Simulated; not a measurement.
# VF3K, a composed functional: a self-consistent calculation at fixed positions

Program: an electronic-structure code (development build), plane waves with its own PAW datasets. The cell matches entry 4344527 of the Crystallography Open Database, at 0.998 times its volume per atom.

## Input

Lengths are in Å, energies in eV and positions fractional. Keys for the starting density, mixing and convergence are left out.

```yaml
crystal:
  lattice:
    - [4.128386, 0.0, 0.0]
    - [0.0, 4.128386, 0.0]
    - [0.0, 0.0, 4.128386]
  atoms:
    - { symbol: V, position: [0.5, 0.5, 0.5], spin: 2.0 }
    - { symbol: F, position: [0.5, 0.5, 0.0] }
    - { symbol: F, position: [0.0, 0.5, 0.5] }
    - { symbol: F, position: [0.5, 0.0, 0.5] }
    - { symbol: K, position: [0.0, 0.0, 0.0] }
kpoints:
  mp_grid: { grid: [4, 4, 4], shift: [0, 0, 0] }
magnetization:
  spin_polarized: true
scf:
  occupations: { method: fermi_dirac }
hamiltonian:
  pseudopotentials: { kind: paw }
  xc:
    exchange: pbe
    correlation: pbe
    exx: { coeff: 0.223, omega: 0.193 }
basis:
  ecutwfc: 420
```

## Result

- Free energy: -6880.8752 eV per cell, -1376.1750 eV per atom (its zero depends on the PAW datasets)
- Energy extrapolated to zero smearing: -6880.8752 eV per cell
- Valence electrons: 43
- k-points at the start of the run: 10
- Spin: collinear
- Total spin moment of the cell: about 3.0 μB

Electrons near each atom are the smooth valence density's integral over a sphere (radii in Å: V 1.40, F 0.96, K 1.40). The spheres may overlap, only waves up to 11 Å⁻¹ are summed, and the values aren't ionic charges. The spin moments are the program's own, from other spheres that don't overlap.

| Atom | Electrons | Spin moment, μB |
|---|---|---|
| V 1 | 12.35 | 2.26 |
| F 2 | 6.78 | 0.03 |
| F 3 | 6.78 | 0.03 |
| F 4 | 6.78 | 0.03 |
| K 5 | 7.83 | 0.00 |

Long-wave Fourier components of the smooth valence density, as its integral over the cell times exp(-iG·r), in electrons:

| h k l | d, Å | Re | Im |
|---|---|---|---|
| 0 0 1 | 4.128 | -9.87 | 0.00 |
| 0 1 0 | 4.128 | -9.87 | 0.00 |
| 1 0 0 | 4.128 | -9.87 | 0.00 |
| 0 1 1 | 2.919 | 7.70 | 0.00 |
| 0 1 -1 | 2.919 | 7.70 | 0.00 |
| 1 0 1 | 2.919 | 7.70 | 0.00 |
| 1 0 -1 | 2.919 | 7.70 | 0.00 |
| 1 1 0 | 2.919 | 7.70 | 0.00 |
| 1 -1 0 | 2.919 | 7.70 | 0.00 |
| 1 1 1 | 2.384 | 11.1 | 0.00 |
| 1 1 -1 | 2.384 | 11.1 | 0.00 |
| 1 -1 1 | 2.384 | 11.1 | 0.00 |
| 1 -1 -1 | 2.384 | 11.1 | 0.00 |
| 0 0 2 | 2.064 | 21.6 | 0.00 |

This state isn't known to be the ground state.
